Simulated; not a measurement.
# Ba6Ce2O2, PBE: a self-consistent calculation at fixed positions

Program: an electronic-structure code (development build), plane waves with its own PAW datasets. The cell is a known structure type with other elements put in, at an estimated volume. It was generated, and needn't be a real material.

## Input

Lengths are in Å, energies in eV and positions fractional. Keys for the starting density, mixing and convergence are left out.

```yaml
crystal:
  lattice:
    - [0.0, 7.76865681, 0.0]
    - [7.76865681, 0.0, 0.0]
    - [3.8843284, 3.8843284, -5.49349998]
  atoms:
    - { symbol: Ba, position: [0.25, 0.2312, 0.5] }
    - { symbol: Ba, position: [0.75, 0.7688, 0.5] }
    - { symbol: Ba, position: [0.25941, 0.25941, 0.98118] }
    - { symbol: Ba, position: [0.24059, 0.74059, 0.01882] }
    - { symbol: Ba, position: [0.74059, 0.74059, 0.01882] }
    - { symbol: Ba, position: [0.75941, 0.25941, 0.98118] }
    - { symbol: Ce, position: [0.25, 0.74967, 0.5], spin: 1.0 }
    - { symbol: Ce, position: [0.75, 0.25033, 0.5], spin: -1.0 }
    - { symbol: O, position: [0.0, 0.0, 0.0] }
    - { symbol: O, position: [0.5, 0.5, 0.0] }
kpoints:
  mp_grid: { grid: [3, 3, 4], shift: [0.5, 0.5, 0.5] }
magnetization:
  spin_polarized: true
scf:
  occupations: { method: fermi_dirac }
hamiltonian:
  pseudopotentials: { kind: paw }
  xc: pbe
basis:
  ecutwfc: 420
```

## Result

- Free energy: -49985.2809 eV per cell, -4998.5281 eV per atom (its zero depends on the PAW datasets)
- Energy extrapolated to zero smearing: -49984.9268 eV per cell
- Valence electrons: 96
- k-points at the start of the run: 18
- Spin: collinear
- Total spin moment of the cell: about 0.0 μB

Electrons near each atom are the smooth valence density's integral over a sphere (radii in Å: Ba 1.40, Ce 1.40, O 0.95). The spheres may overlap, only waves up to 11 Å⁻¹ are summed, and the values aren't ionic charges. The spin moments are the program's own, from other spheres that don't overlap.

| Atom | Electrons | Spin moment, μB |
|---|---|---|
| Ba 1 | 7.43 | 0.00 |
| Ba 2 | 7.43 | 0.00 |
| Ba 3 | 7.43 | 0.00 |
| Ba 4 | 7.43 | 0.00 |
| Ba 5 | 7.43 | 0.00 |
| Ba 6 | 7.43 | 0.00 |
| Ce 7 | 9.38 | 1.57 |
| Ce 8 | 9.38 | -1.57 |
| O 9 | 5.58 | 0.00 |
| O 10 | 5.58 | 0.00 |

Long-wave Fourier components of the smooth valence density, as its integral over the cell times exp(-iG·r), in electrons:

| h k l | d, Å | Re | Im |
|---|---|---|---|
| 0 1 0 | 6.343 | -0.04 | 0.00 |
| 0 1 1 | 6.343 | 0.04 | 0.00 |
| 0 0 1 | 5.494 | 7.51 | 0.00 |
| 1 -1 0 | 5.493 | 7.59 | 0.00 |
| 1 1 1 | 5.493 | 7.60 | 0.00 |
| 1 1 0 | 3.884 | 13.4 | 0.00 |
| 1 1 2 | 3.884 | 13.4 | 0.00 |
| 1 -1 1 | 3.884 | 13.4 | 0.00 |
| 1 -1 -1 | 3.884 | 13.4 | 0.00 |
| 0 2 1 | 3.884 | 13.0 | 0.00 |
| 2 0 1 | 3.884 | 13.3 | 0.00 |
| 0 1 -1 | 3.313 | -3.73 | 0.00 |
| 0 1 2 | 3.313 | 3.73 | 0.00 |
| 1 2 1 | 3.313 | 1.91 | 0.00 |

This state isn't known to be the ground state. An open f shell has many self-consistent states, and a run often ends in a higher one.
